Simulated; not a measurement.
# I2Na2O4H8, PBE: a self-consistent calculation at fixed positions

Program: an electronic-structure code (development build), plane waves with its own PAW datasets. The cell is strained, with displaced atoms. It was generated, and needn't be a real material.

## Input

Lengths are in Å, energies in eV and positions fractional. Keys for the starting density, mixing and convergence are left out.

```yaml
crystal:
  lattice:
    - [5.925397, 9.6e-05, -0.01564]
    - [-2.949633, 6.406212, 0.016924]
    - [-1.049577, -3.062011, 6.235254]
  atoms:
    - { symbol: I, position: [0.163456, 0.906032, 0.251802] }
    - { symbol: I, position: [0.857606, 0.132109, 0.782581] }
    - { symbol: Na, position: [0.80743, 0.645542, 0.479536] }
    - { symbol: Na, position: [0.191648, 0.360138, 0.514733] }
    - { symbol: O, position: [0.374446, 0.518222, 0.283545] }
    - { symbol: O, position: [0.630434, 0.504877, 0.725198] }
    - { symbol: O, position: [0.207705, 0.719639, 0.697922] }
    - { symbol: O, position: [0.771752, 0.288087, 0.290968] }
    - { symbol: H, position: [0.368798, 0.853902, 0.733479] }
    - { symbol: H, position: [0.642023, 0.15784, 0.268511] }
    - { symbol: H, position: [0.235083, 0.757234, 0.849082] }
    - { symbol: H, position: [0.778856, 0.254842, 0.157874] }
    - { symbol: H, position: [0.300952, 0.375632, 0.176809] }
    - { symbol: H, position: [0.742459, 0.623026, 0.841634] }
    - { symbol: H, position: [0.353155, 0.657404, 0.281733] }
    - { symbol: H, position: [0.651181, 0.38752, 0.720733] }
kpoints:
  mp_grid: { grid: [4, 3, 3], shift: [0.5, 0.5, 0.5] }
magnetization:
  spin_polarized: false
scf:
  occupations: { method: fermi_dirac }
  lower_state_search: "off"
hamiltonian:
  pseudopotentials: { kind: paw }
  xc: pbe
basis:
  ecutwfc: 420
```

## Result

- Free energy: -20400.5585 eV per cell, -1275.0349 eV per atom (its zero depends on the PAW datasets)
- Energy extrapolated to zero smearing: -20400.5585 eV per cell
- Valence electrons: 84
- k-points at the start of the run: 18
- Spin: not polarised

Electrons near each atom are the smooth valence density's integral over a sphere (radii in Å: I 1.40, Na 1.40, O 0.95, H 0.66). The spheres may overlap, only waves up to 11 Å⁻¹ are summed, and the values aren't ionic charges.

| Atom | Electrons |
|---|---|
| I 1 | 15.15 |
| I 2 | 15.15 |
| Na 3 | 8.36 |
| Na 4 | 8.33 |
| O 5 | 6.02 |
| O 6 | 6.21 |
| O 7 | 6.02 |
| O 8 | 6.18 |
| H 9 | 1.13 |
| H 10 | 1.40 |
| H 11 | 1.04 |
| H 12 | 1.26 |
| H 13 | 1.25 |
| H 14 | 1.41 |
| H 15 | 0.85 |
| H 16 | 1.32 |

Long-wave Fourier components of the smooth valence density, as its integral over the cell times exp(-iG·r), in electrons:

| h k l | d, Å | Re | Im |
|---|---|---|---|
| 0 0 1 | 6.237 | -17.5 | -0.68 |
| 0 1 0 | 5.754 | -2.96 | -1.50 |
| 0 1 -1 | 5.643 | 6.49 | -0.80 |
| 1 -1 0 | 5.367 | -0.57 | -0.74 |
| 1 0 0 | 5.064 | 14.2 | -0.68 |
| 1 0 -1 | 4.808 | 15.4 | 0.85 |
| 1 -1 1 | 4.175 | -23.2 | 1.56 |
| 1 -1 -1 | 3.969 | 10.5 | 3.14 |
| 0 1 1 | 3.526 | 17.7 | -4.07 |
| 1 1 -1 | 3.462 | 13.0 | -0.40 |
| 0 1 -2 | 3.450 | -17.8 | -1.33 |
| 1 0 1 | 3.407 | -17.2 | 4.06 |
| 1 -2 1 | 3.352 | -21.6 | -2.52 |
| 1 -2 0 | 3.318 | -34.3 | -3.55 |

This state isn't known to be the ground state.
